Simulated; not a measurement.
# Cd2K3F7, r2SCAN: a self-consistent calculation at fixed positions

Program: an electronic-structure code (development build), plane waves with its own PAW datasets. The cell is a known structure type with other elements put in, at an estimated volume, with no exact symmetry. It was generated, and needn't be a real material.

## Input

Lengths are in Å, energies in eV and positions fractional. Keys for the starting density, mixing and convergence are left out.

```yaml
crystal:
  lattice:
    - [0.16172215, 4.24821093, -0.02187788]
    - [4.23816592, 0.16172215, -0.01882482]
    - [2.24910217, 2.26209834, -11.06642077]
  atoms:
    - { symbol: Cd, position: [0.098063, 0.087831, 0.811413] }
    - { symbol: Cd, position: [0.900134, 0.912994, 0.185697] }
    - { symbol: K, position: [0.496302, 0.513645, 0.99807] }
    - { symbol: F, position: [0.990769, 0.986284, 0.996274] }
    - { symbol: F, position: [0.18748, 0.190161, 0.626301] }
    - { symbol: F, position: [0.809769, 0.797332, 0.377515] }
    - { symbol: K, position: [0.310615, 0.313651, 0.375333] }
    - { symbol: K, position: [0.683326, 0.685505, 0.619948] }
    - { symbol: F, position: [0.609598, 0.097057, 0.81279] }
    - { symbol: F, position: [0.088711, 0.585178, 0.812713] }
    - { symbol: F, position: [0.417579, 0.912449, 0.186568] }
    - { symbol: F, position: [0.900719, 0.41038, 0.18631] }
kpoints:
  mp_grid: { grid: [4, 4, 2], shift: [0.0, 0.5, 0.5] }
magnetization:
  spin_polarized: false
scf:
  occupations: { method: fermi_dirac }
  lower_state_search: "off"
hamiltonian:
  pseudopotentials: { kind: paw }
  xc: r2scan
basis:
  ecutwfc: 500
```

## Result

- Free energy: -26843.5004 eV per cell, -2236.9584 eV per atom (its zero depends on the PAW datasets)
- Energy extrapolated to zero smearing: -26843.5004 eV per cell
- Valence electrons: 116
- k-points at the start of the run: 16
- Spin: not polarised

Electrons near each atom are the smooth valence density's integral over a sphere (radii in Å: Cd 1.40, K 1.40, F 0.96). The spheres may overlap, only waves up to 11 Å⁻¹ are summed, and the values aren't ionic charges.

| Atom | Electrons |
|---|---|
| Cd 1 | 19.11 |
| Cd 2 | 19.02 |
| K 3 | 7.80 |
| F 4 | 6.79 |
| F 5 | 6.74 |
| F 6 | 6.73 |
| K 7 | 7.80 |
| K 8 | 7.80 |
| F 9 | 6.77 |
| F 10 | 6.77 |
| F 11 | 6.77 |
| F 12 | 6.77 |

Long-wave Fourier components of the smooth valence density, as its integral over the cell times exp(-iG·r), in electrons:

| h k l | d, Å | Re | Im |
|---|---|---|---|
| 0 0 1 | 11.045 | 19.0 | 0.39 |
| 0 0 2 | 5.523 | -28.7 | -0.02 |
| 1 0 1 | 4.170 | 27.2 | 1.77 |
| 0 1 1 | 4.160 | 26.8 | 0.93 |
| 1 0 0 | 4.155 | 25.6 | 1.54 |
| 0 1 0 | 4.147 | 26.0 | 0.71 |
| 1 0 2 | 3.689 | -5.38 | 0.69 |
| 0 0 3 | 3.682 | -22.0 | -0.25 |
| 0 1 2 | 3.680 | -7.26 | 1.36 |
| 1 0 -1 | 3.658 | -6.82 | -0.31 |
| 0 1 -1 | 3.654 | -4.91 | 0.40 |
| 1 1 1 | 3.115 | 37.6 | 2.51 |
| 1 0 3 | 3.074 | -25.5 | -2.69 |
| 0 1 3 | 3.068 | -26.0 | 0.57 |

This state isn't known to be the ground state.
